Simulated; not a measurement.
# Lu3Tl, a composed functional: a self-consistent calculation at fixed positions

Program: an electronic-structure code (development build), plane waves with its own PAW datasets. The cell is a known structure type with other elements put in, then strained and with its atoms displaced. It was generated, and needn't be a real material.

## Input

Lengths are in Å, energies in eV and positions fractional. Keys for the starting density, mixing and convergence are left out.

```yaml
crystal:
  lattice:
    - [4.630507, -0.074955, 0.080608]
    - [-0.074955, 4.69422, -0.059112]
    - [0.080608, -0.059112, 4.694334]
  atoms:
    - { symbol: Lu, position: [0.982973, 0.491208, 0.493307] }
    - { symbol: Lu, position: [0.515143, 0.983206, 0.491624] }
    - { symbol: Lu, position: [0.504013, 0.482088, 0.001106] }
    - { symbol: Tl, position: [0.972652, 0.979194, 0.006349] }
kpoints:
  mp_grid: { grid: [4, 4, 4], shift: [0.5, 0.0, 0.5] }
magnetization:
  spin_polarized: false
scf:
  occupations: { method: fermi_dirac }
  lower_state_search: "off"
hamiltonian:
  pseudopotentials: { kind: paw }
  xc: { exchange: { slater: 0.75, rpw86: 0.25 }, correlation: vwn5 }
basis:
  ecutwfc: 420
```

## Result

- Free energy: -55042.8685 eV per cell, -13760.7171 eV per atom (its zero depends on the PAW datasets)
- Energy extrapolated to zero smearing: -55042.7839 eV per cell
- Valence electrons: 88
- k-points at the start of the run: 32
- Spin: not polarised

Electrons near each atom are the smooth valence density's integral over a sphere (radii in Å: Lu 1.40, Tl 1.40). The spheres may overlap, only waves up to 11 Å⁻¹ are summed, and the values aren't ionic charges.

| Atom | Electrons |
|---|---|
| Lu 1 | 22.97 |
| Lu 2 | 22.96 |
| Lu 3 | 22.96 |
| Tl 4 | 11.49 |

Long-wave Fourier components of the smooth valence density, as its integral over the cell times exp(-iG·r), in electrons:

| h k l | d, Å | Re | Im |
|---|---|---|---|
| 0 1 0 | 4.691 | -11.1 | -0.01 |
| 0 0 1 | 4.691 | -11.0 | -2.53 |
| 1 0 0 | 4.627 | -11.2 | 6.44 |
| 0 1 -1 | 3.358 | -10.4 | -1.58 |
| 1 0 1 | 3.352 | -10.3 | -1.88 |
| 1 -1 0 | 3.347 | -10.2 | 0.49 |
| 0 1 1 | 3.278 | -10.1 | -2.28 |
| 1 1 0 | 3.244 | -10.5 | 0.71 |
| 1 0 -1 | 3.240 | -10.7 | -1.91 |
| 1 -1 1 | 2.780 | 55.0 | -3.24 |
| 1 1 1 | 2.677 | 53.2 | 7.08 |
| 1 -1 -1 | 2.672 | 53.1 | -5.44 |
| 1 1 -1 | 2.659 | 53.1 | 4.72 |
| 0 2 0 | 2.346 | 47.5 | 9.15 |

This state isn't known to be the ground state.
